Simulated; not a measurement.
# As4Ag2Ce2, PBE: a self-consistent calculation at fixed positions

Program: an electronic-structure code (development build), plane waves with its own PAW datasets. The cell is a known structure type with other elements put in, at an estimated volume. It was generated, and needn't be a real material.

## Input

Lengths are in Å, energies in eV and positions fractional. Keys for the starting density, mixing and convergence are left out.

```yaml
crystal:
  lattice:
    - [3.981086, 0.0, 0.0]
    - [0.0, 4.020281, 0.0]
    - [0.0, 0.0, 10.420025]
  atoms:
    - { symbol: As, position: [0.25, 0.25, 0.1793] }
    - { symbol: As, position: [0.75, 0.75, 0.8207] }
    - { symbol: Ag, position: [0.25, 0.75, 0.0001] }
    - { symbol: Ag, position: [0.75, 0.25, 0.9999] }
    - { symbol: Ce, position: [0.25, 0.25, 0.7301] }
    - { symbol: Ce, position: [0.75, 0.75, 0.2699] }
    - { symbol: As, position: [0.25, 0.75, 0.4955] }
    - { symbol: As, position: [0.75, 0.25, 0.5045] }
kpoints:
  mp_grid: { grid: [5, 5, 2], shift: [0.0, 0.0, 0.5] }
magnetization:
  spin_polarized: false
scf:
  occupations: { method: gaussian, width: 0.0636 }
  lower_state_search: "off"
hamiltonian:
  pseudopotentials: { kind: paw }
  xc: pbe
basis:
  ecutwfc: 420
```

## Result

- Free energy: -47762.9269 eV per cell, -5970.3659 eV per atom (its zero depends on the PAW datasets)
- Energy extrapolated to zero smearing: -47762.9142 eV per cell
- Valence electrons: 122
- k-points at the start of the run: 9
- Spin: not polarised

Electrons near each atom are the smooth valence density's integral over a sphere (radii in Å: As 1.40, Ag 1.40, Ce 1.40). The spheres may overlap, only waves up to 11 Å⁻¹ are summed, and the values aren't ionic charges.

| Atom | Electrons |
|---|---|
| As 1 | 14.20 |
| As 2 | 14.20 |
| Ag 3 | 18.19 |
| Ag 4 | 18.19 |
| Ce 5 | 9.36 |
| Ce 6 | 9.36 |
| As 7 | 13.97 |
| As 8 | 13.97 |

Long-wave Fourier components of the smooth valence density, as the integral over the cell of the density times exp(-iG·r), in electrons:

| h k l | d, Å | Re | Im |
|---|---|---|---|
| 0 0 1 | 10.420 | 17.4 | 0.00 |
| 0 0 2 | 5.210 | 25.8 | 0.00 |
| 0 1 1 | 3.751 | -7.62 | 0.00 |
| 0 1 -1 | 3.751 | 7.62 | 0.00 |
| 1 0 1 | 3.719 | -8.98 | 0.00 |
| 1 0 -1 | 3.719 | 8.98 | 0.00 |
| 0 0 3 | 3.473 | -11.3 | 0.00 |
| 0 1 2 | 3.183 | -19.9 | 0.00 |
| 0 1 -2 | 3.183 | 19.9 | 0.00 |
| 1 0 2 | 3.163 | -17.5 | 0.00 |
| 1 0 -2 | 3.163 | 17.5 | 0.00 |
| 1 1 0 | 2.829 | 16.1 | 0.00 |
| 1 -1 0 | 2.829 | -16.1 | 0.00 |
| 1 1 1 | 2.730 | -2.48 | 0.00 |

This state isn't known to be the ground state. Spin polarisation was switched off, and a magnetic state may lie much lower.
